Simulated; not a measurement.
# B3CrPd2, a composed functional: a self-consistent calculation at fixed positions

Program: an electronic-structure code (development build), plane waves with its own PAW datasets. The cell is a known structure type with other elements put in, at an estimated volume. It was generated, and needn't be a real material.

## Input

Lengths are in Å, energies in eV and positions fractional. Keys for the starting density, mixing and convergence are left out.

```yaml
crystal:
  lattice:
    - [4.374763, 0.0, 0.0]
    - [-2.187382, 3.788657, 0.0]
    - [0.0, 0.0, 3.436103]
  atoms:
    - { symbol: B, position: [0.5, 0.0, 0.5] }
    - { symbol: B, position: [0.5, 0.5, 0.5] }
    - { symbol: B, position: [0.0, 0.5, 0.5] }
    - { symbol: Cr, position: [0.0, 0.0, 0.0], spin: 3.0 }
    - { symbol: Pd, position: [0.3333, 0.6667, 0.0], spin: 1.0 }
    - { symbol: Pd, position: [0.6666, 0.3333, 0.0], spin: 1.0 }
kpoints:
  mp_grid: { grid: [3, 3, 3], shift: [0, 0, 0] }
magnetization:
  spin_polarized: true
scf:
  occupations: { method: fermi_dirac, width: 0.0467 }
hamiltonian:
  pseudopotentials: { kind: paw }
  xc:
    exchange: pbe
    correlation: pbe
    exx: { coeff: 0.138, omega: 0.24 }
basis:
  ecutwfc: 420
```

## Result

The hybrid ran on the mesh above. Its free energy and density were then corrected to a 5×5×5 mesh, by adding the change that a PBE run showed between the two meshes.

- Free energy: -17789.0869 eV per cell, -2964.8478 eV per atom (its zero depends on the PAW datasets)
- Valence electrons: 59
- k-points at the start of the run: 8
- Spin: collinear
- Total spin moment of the cell: about 3.8 μB

Electrons near each atom are the smooth valence density's integral over a sphere (radii in Å: B 1.15, Cr 1.40, Pd 1.40). The spheres may overlap, only waves up to 11 Å⁻¹ are summed, and the values aren't ionic charges. The spin moments are the program's own, from other spheres that don't overlap.

| Atom | Electrons | Spin moment, μB |
|---|---|---|
| B 1 | 3.07 | -0.06 |
| B 2 | 3.07 | -0.06 |
| B 3 | 3.07 | -0.06 |
| Cr 4 | 13.57 | 3.28 |
| Pd 5 | 18.52 | 0.05 |
| Pd 6 | 18.52 | 0.05 |

Long-wave Fourier components of the smooth valence density, as its integral over the cell times exp(-iG·r), in electrons:

| h k l | d, Å | Re | Im |
|---|---|---|---|
| 0 1 0 | 3.789 | -4.58 | 0.00 |
| 1 -1 0 | 3.789 | -4.58 | 0.00 |
| 1 0 0 | 3.789 | -4.58 | 0.00 |
| 0 0 1 | 3.436 | 31.0 | 0.00 |
| 0 1 1 | 2.545 | -0.67 | 0.00 |
| 0 1 -1 | 2.545 | -0.67 | 0.00 |
| 1 0 1 | 2.545 | -0.68 | 0.00 |
| 1 0 -1 | 2.545 | -0.68 | 0.00 |
| 1 -1 1 | 2.545 | -0.68 | 0.00 |
| 1 -1 -1 | 2.545 | -0.68 | 0.00 |
| 1 1 0 | 2.187 | 23.4 | 0.01 |
| 1 -2 0 | 2.187 | 23.4 | 0.01 |
| 2 -1 0 | 2.187 | 23.4 | 0.01 |
| 0 2 0 | 1.894 | 0.61 | 0.00 |

This state isn't known to be the ground state.
